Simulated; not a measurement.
# Ni3Se2, HSE06: a self-consistent calculation at fixed positions

Program: an electronic-structure code (development build), plane waves with its own PAW datasets. The cell is strained, with displaced atoms. It was generated, and needn't be a real material.

## Input

Lengths are in Å, energies in eV and positions fractional. Keys for the starting density, mixing and convergence are left out.

```yaml
crystal:
  lattice:
    - [3.091449, 1.756781, 2.453895]
    - [-3.120589, 1.684764, 2.542121]
    - [-0.076938, -3.46438, 2.514455]
  atoms:
    - { symbol: Ni, position: [0.260979, 0.792199, 0.022738], spin: 2.0 }
    - { symbol: Ni, position: [0.013893, 0.336158, 0.810648], spin: -2.0 }
    - { symbol: Ni, position: [0.765309, 0.980199, 0.276829], spin: 2.0 }
    - { symbol: Se, position: [0.289479, 0.292918, 0.220316], spin: 0.0 }
    - { symbol: Se, position: [0.764915, 0.749685, 0.711771], spin: 0.0 }
kpoints:
  mp_grid: { grid: [4, 4, 4], shift: [0, 0, 0] }
magnetization:
  spin_polarized: true
scf:
  occupations: { method: fermi_dirac }
hamiltonian:
  pseudopotentials: { kind: paw }
  xc: hse06
basis:
  ecutwfc: 420
```

## Result

- Free energy: -28454.5952 eV per cell, -5690.9190 eV per atom (its zero depends on the PAW datasets)
- Energy extrapolated to zero smearing: -28454.5687 eV per cell
- Valence electrons: 86
- k-points at the start of the run: 36
- Spin: collinear
- Total spin moment of the cell: about 1.0 μB

Electrons near each atom are the smooth valence density's integral over a sphere (radii in Å: Ni 1.38, Se 1.40). The spheres may overlap, only waves up to 11 Å⁻¹ are summed, and the values aren't ionic charges. The spin moments are the program's own, from other spheres that don't overlap.

| Atom | Electrons | Spin moment, μB |
|---|---|---|
| Ni 1 | 17.77 | 0.91 |
| Ni 2 | 18.02 | -0.85 |
| Ni 3 | 17.89 | 0.89 |
| Se 4 | 15.45 | 0.01 |
| Se 5 | 15.56 | 0.01 |

Long-wave Fourier components of the smooth valence density, as its integral over the cell times exp(-iG·r), in electrons:

| h k l | d, Å | Re | Im |
|---|---|---|---|
| 0 1 0 | 4.358 | 7.94 | 4.10 |
| 1 0 0 | 4.319 | 13.9 | -1.05 |
| 0 0 1 | 4.277 | 17.8 | -3.24 |
| 0 1 1 | 3.120 | -8.73 | -14.0 |
| 1 -1 0 | 3.104 | 5.55 | 22.4 |
| 1 0 -1 | 3.050 | 11.6 | -36.0 |
| 1 1 0 | 3.032 | -15.9 | 4.60 |
| 1 0 1 | 3.028 | -5.20 | -5.71 |
| 0 1 -1 | 2.990 | 4.49 | 21.3 |
| 1 -1 -1 | 2.556 | -17.5 | 6.24 |
| 1 1 1 | 2.503 | 34.2 | -18.3 |
| 1 -1 1 | 2.471 | -12.5 | -6.11 |
| 1 1 -1 | 2.446 | -14.8 | -0.06 |
| 0 2 0 | 2.179 | -19.7 | 22.8 |

This state isn't known to be the ground state.
